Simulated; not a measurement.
# SiCaO4Li2, a composed functional: a self-consistent calculation at fixed positions

Program: an electronic-structure code (development build), plane waves with its own PAW datasets. The cell matches entry 1529968 of the Crystallography Open Database, at 0.984 times its volume per atom.

## Input

Lengths are in Å, energies in eV and positions fractional. Keys for the starting density, mixing and convergence are left out.

```yaml
crystal:
  lattice:
    - [-2.509749, 2.509749, 3.225328]
    - [2.509749, -2.509749, 3.225328]
    - [2.509749, 2.509749, -3.225328]
  atoms:
    - { symbol: Si, position: [0.0, 0.0, 0.0] }
    - { symbol: Ca, position: [0.5, 0.5, 0.0] }
    - { symbol: O, position: [0.331, 0.331, 0.378] }
    - { symbol: O, position: [0.669, 0.047, 0.0] }
    - { symbol: O, position: [0.953, 0.953, 0.622] }
    - { symbol: O, position: [0.047, 0.669, 0.0] }
    - { symbol: Li, position: [0.75, 0.25, 0.5] }
    - { symbol: Li, position: [0.25, 0.75, 0.5] }
kpoints:
  mp_grid: { grid: [5, 5, 5], shift: [0.5, 0.5, 0.5] }
magnetization:
  spin_polarized: false
scf:
  occupations: { method: methfessel_paxton, width: 0.199 }
  lower_state_search: "off"
hamiltonian:
  pseudopotentials: { kind: paw }
  xc: { exchange: rpbe, correlation: pbe }
basis:
  ecutwfc: 420
```

## Result

- Free energy: -5158.7648 eV per cell, -644.8456 eV per atom (its zero depends on the PAW datasets)
- Energy extrapolated to zero smearing: -5158.7648 eV per cell
- Valence electrons: 44
- k-points at the start of the run: 18
- Spin: not polarised

Electrons near each atom are the smooth valence density's integral over a sphere (radii in Å: Si 1.40, Ca 1.40, O 0.95, Li 1.40). The spheres may overlap, only waves up to 11 Å⁻¹ are summed, and the values aren't ionic charges.

| Atom | Electrons |
|---|---|
| Si 1 | 7.46 |
| Ca 2 | 8.52 |
| O 3 | 5.88 |
| O 4 | 5.88 |
| O 5 | 5.88 |
| O 6 | 5.88 |
| Li 7 | 3.79 |
| Li 8 | 3.79 |

Long-wave Fourier components of the smooth valence density, as its integral over the cell times exp(-iG·r), in electrons:

| h k l | d, Å | Re | Im |
|---|---|---|---|
| 1 0 0 | 3.962 | -0.21 | 0.00 |
| 1 0 -1 | 3.962 | -0.21 | 0.00 |
| 0 1 0 | 3.962 | -0.21 | 0.00 |
| 0 1 -1 | 3.962 | -0.21 | 0.00 |
| 0 0 1 | 3.549 | 6.52 | 0.00 |
| 1 -1 0 | 3.549 | 6.52 | 0.00 |
| 1 1 -1 | 3.225 | -0.93 | 0.00 |
| 1 -1 1 | 2.510 | -2.83 | 0.00 |
| 1 -1 -1 | 2.510 | -2.83 | 0.00 |
| 0 2 -1 | 2.387 | 7.87 | -12.9 |
| 1 1 0 | 2.387 | 7.87 | 12.9 |
| 1 1 -2 | 2.387 | 7.87 | 12.9 |
| 2 0 -1 | 2.387 | 7.87 | -12.9 |
| 0 1 1 | 2.120 | -6.02 | 6.69 |

This state isn't known to be the ground state.
